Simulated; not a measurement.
# Ba2YO6Re, a composed functional: a self-consistent calculation at fixed positions

Program: an electronic-structure code (development build), plane waves with its own PAW datasets. The cell matches entry 1525765 of the Crystallography Open Database, at 0.988 times its volume per atom.

## Input

Lengths are in Å, energies in eV and positions fractional. Keys for the starting density, mixing and convergence are left out.

```yaml
crystal:
  lattice:
    - [0.0, 4.12029901, 4.12029901]
    - [4.12029901, 0.0, 4.12029901]
    - [4.12029901, 4.12029901, 0.0]
  atoms:
    - { symbol: Ba, position: [0.25, 0.25, 0.25] }
    - { symbol: Ba, position: [0.75, 0.75, 0.75] }
    - { symbol: "Y", position: [0.5, 0.5, 0.5] }
    - { symbol: O, position: [0.75, 0.25, 0.25] }
    - { symbol: O, position: [0.25, 0.75, 0.25] }
    - { symbol: O, position: [0.25, 0.75, 0.75] }
    - { symbol: O, position: [0.75, 0.25, 0.75] }
    - { symbol: O, position: [0.25, 0.25, 0.75] }
    - { symbol: O, position: [0.75, 0.75, 0.25] }
    - { symbol: Re, position: [0.0, 0.0, 0.0] }
kpoints:
  mp_grid: { grid: [4, 4, 4], shift: [0.0, 0.0, 0.0] }
magnetization:
  spin_polarized: false
scf:
  occupations: { method: fermi_dirac }
  lower_state_search: "off"
hamiltonian:
  pseudopotentials: { kind: paw }
  xc: { exchange: r2scan, correlation: pbe }
basis:
  ecutwfc: 500
```

## Result

- Free energy: -30089.1172 eV per cell, -3008.9117 eV per atom (its zero depends on the PAW datasets)
- Energy extrapolated to zero smearing: -30089.0236 eV per cell
- Valence electrons: 82
- k-points at the start of the run: 8
- Spin: not polarised

Electrons near each atom are the smooth valence density's integral over a sphere (radii in Å: Ba 1.40, Y 1.40, O 0.95, Re 1.40). The spheres may overlap, only waves up to 11 Å⁻¹ are summed, and the values aren't ionic charges.

| Atom | Electrons |
|---|---|
| Ba 1 | 7.38 |
| Ba 2 | 7.38 |
| Y 3 | 9.87 |
| O 4 | 5.77 |
| O 5 | 5.77 |
| O 6 | 5.77 |
| O 7 | 5.77 |
| O 8 | 5.77 |
| O 9 | 5.77 |
| Re 10 | 13.73 |

Long-wave Fourier components of the smooth valence density, as its integral over the cell times exp(-iG·r), in electrons:

| h k l | d, Å | Re | Im |
|---|---|---|---|
| 0 0 1 | 4.758 | 3.42 | 0.00 |
| 0 1 0 | 4.758 | 3.42 | 0.00 |
| 1 0 0 | 4.758 | 3.42 | 0.00 |
| 1 1 1 | 4.758 | 3.42 | 0.00 |
| 0 1 1 | 4.120 | 17.3 | 0.00 |
| 1 0 1 | 4.120 | 17.3 | 0.00 |
| 1 1 0 | 4.120 | 17.3 | 0.00 |
| 0 1 -1 | 2.913 | 10.5 | 0.00 |
| 1 0 -1 | 2.913 | 10.5 | 0.00 |
| 1 1 2 | 2.913 | 10.5 | 0.00 |
| 1 2 1 | 2.913 | 10.5 | 0.00 |
| 1 -1 0 | 2.913 | 10.5 | 0.00 |
| 2 1 1 | 2.913 | 10.5 | 0.00 |
| 0 1 2 | 2.485 | 2.22 | 0.00 |

This state isn't known to be the ground state.
